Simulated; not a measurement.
# Th4Ag2, r2SCAN: a self-consistent calculation at fixed positions

Program: an electronic-structure code (development build), plane waves with its own PAW datasets. The cell matches entry 1509560 of the Crystallography Open Database, at 1.050 times its volume per atom.

## Input

Lengths are in Å, energies in eV and positions fractional. Keys for the starting density, mixing and convergence are left out.

```yaml
crystal:
  lattice:
    - [0.0, 0.0, 5.938985]
    - [3.85719, -3.85719, 2.969492]
    - [3.85719, 3.85719, -2.969492]
  atoms:
    - { symbol: Th, position: [0.6585, 0.5, 0.817] }
    - { symbol: Th, position: [0.1585, 0.183, 0.5] }
    - { symbol: Th, position: [0.3415, 0.5, 0.183] }
    - { symbol: Th, position: [0.8415, 0.817, 0.5] }
    - { symbol: Ag, position: [0.25, 0.0, 0.0] }
    - { symbol: Ag, position: [0.75, 0.0, 0.0] }
kpoints:
  mp_grid: { grid: [4, 4, 4], shift: [0.0, 0.0, 0.0] }
magnetization:
  spin_polarized: false
scf:
  occupations: { method: fermi_dirac }
  lower_state_search: "off"
hamiltonian:
  pseudopotentials: { kind: paw }
  xc: r2scan
basis:
  ecutwfc: 500
```

## Result

- Free energy: -68186.5253 eV per cell, -11364.4209 eV per atom (its zero depends on the PAW datasets)
- Energy extrapolated to zero smearing: -68186.4120 eV per cell
- Valence electrons: 86
- k-points at the start of the run: 13
- Spin: not polarised

Electrons near each atom are the smooth valence density's integral over a sphere (radii in Å: Th 1.40, Ag 1.40). The spheres may overlap, only waves up to 11 Å⁻¹ are summed, and the values aren't ionic charges.

| Atom | Electrons |
|---|---|
| Th 1 | 8.49 |
| Th 2 | 8.49 |
| Th 3 | 8.49 |
| Th 4 | 8.49 |
| Ag 5 | 18.20 |
| Ag 6 | 18.20 |

Long-wave Fourier components of the smooth valence density, as its integral over the cell times exp(-iG·r), in electrons:

| h k l | d, Å | Re | Im |
|---|---|---|---|
| 0 0 1 | 5.455 | 23.5 | 0.00 |
| 0 1 0 | 5.455 | 23.5 | 0.00 |
| 0 1 -1 | 3.857 | 20.1 | 0.00 |
| 0 1 1 | 3.857 | 20.1 | 0.00 |
| 1 0 1 | 2.983 | -11.2 | 0.00 |
| 1 0 -2 | 2.983 | 11.2 | 0.00 |
| 1 1 1 | 2.983 | 11.2 | 0.00 |
| 1 1 -2 | 2.983 | -11.2 | 0.00 |
| 1 2 0 | 2.983 | -11.2 | 0.00 |
| 1 2 -1 | 2.983 | 11.2 | 0.00 |
| 1 -1 0 | 2.983 | 11.2 | 0.00 |
| 1 -1 -1 | 2.983 | -11.2 | 0.00 |
| 2 1 -1 | 2.970 | -10.7 | 0.00 |
| 0 0 2 | 2.727 | 25.5 | 0.00 |

This state isn't known to be the ground state.
